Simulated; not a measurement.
# IrCd2Na3Ga6, r2SCAN: a self-consistent calculation at fixed positions

Program: an electronic-structure code (development build), plane waves with its own PAW datasets. The cell is a known structure type with other elements put in, then strained and with its atoms displaced. It was generated, and needn't be a real material.

## Input

Lengths are in Å, energies in eV and positions fractional. Keys for the starting density, mixing and convergence are left out.

```yaml
crystal:
  lattice:
    - [3.171355, 5.496456, -0.022993]
    - [3.041035, -5.421019, 0.073415]
    - [2.081788, 0.078556, -5.947779]
  atoms:
    - { symbol: Ir, position: [0.993279, 0.99412, 0.974105] }
    - { symbol: Cd, position: [0.685007, 0.345817, 0.008054] }
    - { symbol: Cd, position: [0.299582, 0.591573, 0.012154] }
    - { symbol: Na, position: [0.53248, 0.48329, 0.495305] }
    - { symbol: Na, position: [0.827689, 0.19432, 0.501252] }
    - { symbol: Na, position: [0.142395, 0.820683, 0.497005] }
    - { symbol: Ga, position: [0.621376, 0.938271, 0.214819] }
    - { symbol: Ga, position: [0.086372, 0.342783, 0.816924] }
    - { symbol: Ga, position: [0.371642, 0.084358, 0.777401] }
    - { symbol: Ga, position: [0.9573, 0.604454, 0.21195] }
    - { symbol: Ga, position: [0.76803, 0.781961, 0.783623] }
    - { symbol: Ga, position: [0.251587, 0.236204, 0.192841] }
kpoints:
  mp_grid: { grid: [4, 4, 3], shift: [0.0, 0.5, 0.5] }
magnetization:
  spin_polarized: false
scf:
  occupations: { method: fermi_dirac }
  lower_state_search: "off"
hamiltonian:
  pseudopotentials: { kind: paw }
  xc: r2scan
basis:
  ecutwfc: 500
```

## Result

- Free energy: -55682.2176 eV per cell, -4640.1848 eV per atom (its zero depends on the PAW datasets)
- Energy extrapolated to zero smearing: -55682.1351 eV per cell
- Valence electrons: 162
- k-points at the start of the run: 24
- Spin: not polarised

Electrons near each atom are the smooth valence density's integral over a sphere (radii in Å: Ir 1.40, Cd 1.40, Na 1.40, Ga 1.40). The spheres may overlap, only waves up to 11 Å⁻¹ are summed, and the values aren't ionic charges.

| Atom | Electrons |
|---|---|
| Ir 1 | 17.16 |
| Cd 2 | 19.23 |
| Cd 3 | 19.45 |
| Na 4 | 8.56 |
| Na 5 | 8.55 |
| Na 6 | 8.59 |
| Ga 7 | 12.21 |
| Ga 8 | 13.41 |
| Ga 9 | 12.37 |
| Ga 10 | 12.40 |
| Ga 11 | 12.74 |
| Ga 12 | 12.57 |

Long-wave Fourier components of the smooth valence density, as its integral over the cell times exp(-iG·r), in electrons:

| h k l | d, Å | Re | Im |
|---|---|---|---|
| 0 0 1 | 5.964 | 44.3 | -0.29 |
| 1 -1 0 | 5.457 | 7.41 | -0.07 |
| 1 0 0 | 5.213 | 8.67 | -0.82 |
| 0 1 0 | 5.140 | -3.58 | -9.54 |
| 1 0 1 | 4.664 | 5.89 | -2.27 |
| 0 1 1 | 4.558 | -4.50 | 0.63 |
| 1 -1 1 | 4.062 | 4.00 | 18.4 |
| 1 -1 -1 | 3.990 | 3.87 | -2.69 |
| 0 1 -1 | 3.454 | -11.0 | -12.8 |
| 1 0 -1 | 3.453 | 1.93 | -7.28 |
| 2 -1 0 | 3.117 | 11.2 | -3.43 |
| 1 -2 0 | 3.071 | 14.3 | -4.21 |
| 1 1 1 | 3.056 | 10.2 | 7.02 |
| 2 -1 1 | 3.002 | 5.52 | 3.83 |

This state isn't known to be the ground state.
